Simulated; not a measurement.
# CoN3Ca2, B3LYP5: a self-consistent calculation at fixed positions

Program: an electronic-structure code (development build), plane waves with its own PAW datasets. The cell is a known structure type with other elements put in, then strained and with its atoms displaced. It was generated, and needn't be a real material.

## Input

Lengths are in Å, energies in eV and positions fractional. Keys for the starting density, mixing and convergence are left out.

```yaml
crystal:
  lattice:
    - [2.470054, 2.352094, 0.049177]
    - [2.450202, -2.331041, 0.036704]
    - [1.372087, -0.022686, -10.865948]
  atoms:
    - { symbol: Co, position: [0.676572, 0.744008, 0.499343], spin: 3.0 }
    - { symbol: "N", position: [0.216918, 0.142668, 0.492452] }
    - { symbol: "N", position: [0.856164, 0.850288, 0.311746] }
    - { symbol: Ca, position: [0.301319, 0.326083, 0.26919] }
    - { symbol: Ca, position: [0.182139, 0.171345, 0.718791] }
    - { symbol: "N", position: [0.71539, 0.739337, 0.654303] }
kpoints:
  mp_grid: { grid: [5, 5, 2], shift: [0, 0, 0] }
magnetization:
  spin_polarized: true
scf:
  occupations: { method: fermi_dirac, width: 0.1286 }
hamiltonian:
  pseudopotentials: { kind: paw }
  xc: b3lyp5
basis:
  ecutwfc: 420
```

## Result

- Free energy: -9923.5240 eV per cell, -1653.9207 eV per atom (its zero depends on the PAW datasets)
- Energy extrapolated to zero smearing: -9923.5061 eV per cell
- Valence electrons: 52
- k-points at the start of the run: 26
- Spin: collinear
- Total spin moment of the cell: about 1.8 μB

Electrons near each atom are the smooth valence density's integral over a sphere (radii in Å: Co 1.39, N 1.02, Ca 1.40). The spheres may overlap, only waves up to 11 Å⁻¹ are summed, and the values aren't ionic charges. The spin moments are the program's own, from other spheres that don't overlap.

| Atom | Electrons | Spin moment, μB |
|---|---|---|
| Co 1 | 16.89 | 2.13 |
| N 2 | 4.56 | -0.56 |
| N 3 | 4.69 | -0.48 |
| Ca 4 | 8.64 | 0.00 |
| Ca 5 | 8.55 | 0.03 |
| N 6 | 4.91 | 0.29 |

Long-wave Fourier components of the smooth valence density, as its integral over the cell times exp(-iG·r), in electrons:

| h k l | d, Å | Re | Im |
|---|---|---|---|
| 0 0 1 | 10.888 | -29.1 | -0.97 |
| 0 0 2 | 5.444 | -0.57 | -1.69 |
| 0 0 3 | 3.629 | -3.50 | 2.60 |
| 1 0 0 | 3.398 | -2.89 | 3.37 |
| 0 1 0 | 3.368 | 3.96 | 6.15 |
| 1 0 1 | 3.312 | 3.62 | -7.88 |
| 0 1 1 | 3.291 | -3.28 | -8.34 |
| 1 0 -1 | 3.180 | 5.02 | -10.6 |
| 0 1 -1 | 3.149 | -2.08 | -14.4 |
| 1 0 2 | 2.980 | -5.71 | 15.3 |
| 0 1 2 | 2.970 | 1.11 | 15.9 |
| 1 0 -2 | 2.795 | -7.07 | 13.1 |
| 0 1 -2 | 2.769 | -0.45 | 15.1 |
| 0 0 4 | 2.722 | 20.9 | 1.01 |

This state isn't known to be the ground state. A hybrid can settle in a wrong state on a partly filled d or f shell, so these values are doubtful.
